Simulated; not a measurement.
# Sn2Al2Y3, a composed functional: a self-consistent calculation at fixed positions

Program: an electronic-structure code (development build), plane waves with its own PAW datasets. The cell is a known structure type with other elements put in, then strained and with its atoms displaced. It was generated, and needn't be a real material.

## Input

Lengths are in Å, energies in eV and positions fractional. Keys for the starting density, mixing and convergence are left out.

```yaml
crystal:
  lattice:
    - [0.120705, -0.097186, 4.709598]
    - [4.332317, -0.104956, 0.109011]
    - [1.873152, 9.939107, -2.494852]
  atoms:
    - { symbol: Sn, position: [0.341307, 0.619475, 0.720702] }
    - { symbol: Sn, position: [0.661025, 0.383801, 0.288258] }
    - { symbol: Al, position: [0.429663, 0.070664, 0.874904] }
    - { symbol: Al, position: [0.566439, 0.937709, 0.133955] }
    - { symbol: "Y", position: [0.00721, 0.51204, 0.006881] }
    - { symbol: "Y", position: [0.157366, 0.80906, 0.37101] }
    - { symbol: "Y", position: [0.798402, 0.156565, 0.644733] }
kpoints:
  mp_grid: { grid: [4, 4, 2], shift: [0.0, 0.5, 0.5] }
magnetization:
  spin_polarized: false
scf:
  occupations: { method: fermi_dirac, width: 0.1029 }
  lower_state_search: "off"
hamiltonian:
  pseudopotentials: { kind: paw }
  xc:
    exchange: { pbe: { weight: 1.0, kappa: 0.526, mu: 0.1279 } }
    correlation: pbesol
basis:
  ecutwfc: 420
```

## Result

- Free energy: -24339.4860 eV per cell, -3477.0694 eV per atom (its zero depends on the PAW datasets)
- Energy extrapolated to zero smearing: -24339.4130 eV per cell
- Valence electrons: 67
- k-points at the start of the run: 16
- Spin: not polarised

Electrons near each atom are the smooth valence density's integral over a sphere (radii in Å: Sn 1.40, Al 1.40, Y 1.40). The spheres may overlap, only waves up to 11 Å⁻¹ are summed, and the values aren't ionic charges.

| Atom | Electrons |
|---|---|
| Sn 1 | 12.39 |
| Sn 2 | 12.39 |
| Al 3 | 2.10 |
| Al 4 | 2.10 |
| Y 5 | 8.69 |
| Y 6 | 8.75 |
| Y 7 | 8.74 |

Long-wave Fourier components of the smooth valence density, as its integral over the cell times exp(-iG·r), in electrons:

| h k l | d, Å | Re | Im |
|---|---|---|---|
| 0 0 1 | 9.929 | -5.05 | 0.27 |
| 0 0 2 | 4.964 | -15.0 | 0.71 |
| 1 0 -1 | 4.616 | -4.60 | 0.71 |
| 1 0 0 | 4.537 | -0.29 | 0.61 |
| 0 1 0 | 4.267 | -13.5 | 1.36 |
| 0 1 1 | 4.186 | -9.65 | 1.43 |
| 1 0 -2 | 3.905 | 9.99 | -2.04 |
| 1 0 1 | 3.766 | 11.5 | -2.36 |
| 0 1 -1 | 3.699 | -2.25 | -1.47 |
| 0 1 2 | 3.546 | 0.73 | -0.36 |
| 0 0 3 | 3.310 | 24.8 | -2.98 |
| 1 1 0 | 3.264 | 20.9 | 3.19 |
| 1 1 -1 | 3.159 | -11.9 | -1.56 |
| 1 -1 -1 | 3.108 | 21.0 | 0.94 |

This state isn't known to be the ground state.
